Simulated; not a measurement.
# Na2Yb2Se4, PBE: a self-consistent calculation at fixed positions

Program: an electronic-structure code (development build), plane waves with its own PAW datasets. The cell is strained, with displaced atoms. It was generated, and needn't be a real material.

## Input

Lengths are in Å, energies in eV and positions fractional. Keys for the starting density, mixing and convergence are left out.

```yaml
crystal:
  lattice:
    - [6.241013, 3.642238, 0.165057]
    - [-2.068121, 3.621079, -0.021813]
    - [2.23981, 1.263164, 6.931126]
  atoms:
    - { symbol: Na, position: [0.03184, 0.009206, 0.95154] }
    - { symbol: Na, position: [0.491301, 0.518805, 0.989423] }
    - { symbol: Yb, position: [0.999495, 0.471129, 0.497492] }
    - { symbol: Yb, position: [0.550504, 0.032633, 0.513546] }
    - { symbol: Se, position: [0.240264, 0.484857, 0.747375] }
    - { symbol: Se, position: [0.768889, 0.954103, 0.707568] }
    - { symbol: Se, position: [0.198389, 0.015366, 0.298581] }
    - { symbol: Se, position: [0.711202, 0.534341, 0.299838] }
kpoints:
  mp_grid: { grid: [3, 4, 3], shift: [0.0, 0.5, 0.5] }
magnetization:
  spin_polarized: false
scf:
  occupations: { method: fermi_dirac }
  lower_state_search: "off"
hamiltonian:
  pseudopotentials: { kind: paw }
  xc: pbe
basis:
  ecutwfc: 420
```

## Result

- Free energy: -52449.2376 eV per cell, -6556.1547 eV per atom (its zero depends on the PAW datasets)
- Energy extrapolated to zero smearing: -52449.0391 eV per cell
- Valence electrons: 130
- k-points at the start of the run: 18
- Spin: not polarised

Electrons near each atom are the smooth valence density's integral over a sphere (radii in Å: Na 1.40, Yb 1.40, Se 1.40). The spheres may overlap, only waves up to 11 Å⁻¹ are summed, and the values aren't ionic charges.

| Atom | Electrons |
|---|---|
| Na 1 | 8.31 |
| Na 2 | 8.20 |
| Yb 3 | 22.12 |
| Yb 4 | 22.16 |
| Se 5 | 15.06 |
| Se 6 | 15.23 |
| Se 7 | 15.11 |
| Se 8 | 15.18 |

Long-wave Fourier components of the smooth valence density, as its integral over the cell times exp(-iG·r), in electrons:

| h k l | d, Å | Re | Im |
|---|---|---|---|
| 0 0 1 | 6.870 | -40.7 | 5.42 |
| 1 0 0 | 6.717 | 4.76 | 4.97 |
| 1 0 1 | 6.047 | -1.53 | -11.2 |
| 0 1 0 | 4.170 | -0.31 | -2.92 |
| 1 0 -1 | 4.105 | -2.88 | -12.4 |
| 1 0 2 | 3.654 | 4.36 | 12.0 |
| 2 0 1 | 3.584 | -21.6 | 11.3 |
| 0 1 -1 | 3.582 | -2.46 | 3.64 |
| 1 1 0 | 3.563 | -20.1 | 3.41 |
| 0 1 1 | 3.547 | -3.47 | 8.33 |
| 1 -1 0 | 3.523 | -5.83 | 6.73 |
| 1 1 1 | 3.435 | -0.02 | -9.02 |
| 0 0 2 | 3.435 | 6.22 | 9.88 |
| 1 -1 1 | 3.430 | 1.15 | -4.76 |

This state isn't known to be the ground state.
